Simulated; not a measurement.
# Au2Tl2Cl8, PBE: a self-consistent calculation at fixed positions

Program: an electronic-structure code (development build), plane waves with its own PAW datasets. The cell is strained, with displaced atoms. It was generated, and needn't be a real material.

## Input

Lengths are in Å, energies in eV and positions fractional. Keys for the starting density, mixing and convergence are left out.

```yaml
crystal:
  lattice:
    - [-0.024628, 5.965653, -0.024593]
    - [6.372149, -3.008824, -0.030388]
    - [2.162907, 0.031394, -9.827195]
  atoms:
    - { symbol: Au, position: [0.993816, 0.483946, 0.520979] }
    - { symbol: Au, position: [0.494209, 0.517409, 0.99398] }
    - { symbol: Tl, position: [0.227328, 0.98726, 0.763464] }
    - { symbol: Tl, position: [0.79435, 0.007228, 0.237158] }
    - { symbol: Cl, position: [0.810309, 0.131878, 0.556428] }
    - { symbol: Cl, position: [0.664693, 0.852792, 0.93412] }
    - { symbol: Cl, position: [0.177189, 0.866881, 0.436514] }
    - { symbol: Cl, position: [0.340963, 0.14473, 0.076976] }
    - { symbol: Cl, position: [0.702049, 0.541309, 0.64587] }
    - { symbol: Cl, position: [0.170772, 0.460936, 0.873725] }
    - { symbol: Cl, position: [0.283548, 0.466187, 0.346507] }
    - { symbol: Cl, position: [0.853885, 0.555321, 0.158662] }
kpoints:
  mp_grid: { grid: [4, 3, 2], shift: [0.5, 0.0, 0.0] }
magnetization:
  spin_polarized: false
scf:
  occupations: { method: fermi_dirac }
  lower_state_search: "off"
hamiltonian:
  pseudopotentials: { kind: paw }
  xc: pbe
basis:
  ecutwfc: 420
```

## Result

- Free energy: -57828.8230 eV per cell, -4819.0686 eV per atom (its zero depends on the PAW datasets)
- Energy extrapolated to zero smearing: -57828.8219 eV per cell
- Valence electrons: 120
- k-points at the start of the run: 12
- Spin: not polarised

Electrons near each atom are the smooth valence density's integral over a sphere (radii in Å: Au 1.40, Tl 1.40, Cl 1.28). The spheres may overlap, only waves up to 11 Å⁻¹ are summed, and the values aren't ionic charges.

| Atom | Electrons |
|---|---|
| Au 1 | 17.88 |
| Au 2 | 18.11 |
| Tl 3 | 11.06 |
| Tl 4 | 11.07 |
| Cl 5 | 6.29 |
| Cl 6 | 6.43 |
| Cl 7 | 6.16 |
| Cl 8 | 6.20 |
| Cl 9 | 6.15 |
| Cl 10 | 6.25 |
| Cl 11 | 6.08 |
| Cl 12 | 6.06 |

Long-wave Fourier components of the smooth valence density, as its integral over the cell times exp(-iG·r), in electrons:

| h k l | d, Å | Re | Im |
|---|---|---|---|
| 0 0 1 | 9.812 | 2.13 | 1.23 |
| 0 1 0 | 6.202 | -19.2 | 1.46 |
| 0 1 1 | 5.862 | -1.09 | 1.19 |
| 1 -1 0 | 5.397 | 4.56 | 3.12 |
| 1 0 0 | 5.355 | 6.20 | -0.56 |
| 1 0 1 | 4.919 | -24.3 | -3.49 |
| 1 -1 -1 | 4.917 | 22.7 | 4.45 |
| 0 0 2 | 4.906 | 20.0 | -2.62 |
| 0 1 -1 | 4.785 | 1.81 | 5.56 |
| 1 -1 1 | 4.561 | 42.7 | -0.08 |
| 1 0 -1 | 4.509 | -42.7 | -1.19 |
| 0 1 2 | 4.344 | -40.0 | 1.63 |
| 1 0 2 | 3.819 | 13.6 | -4.16 |
| 1 -1 -2 | 3.802 | 10.6 | 0.73 |

This state isn't known to be the ground state.
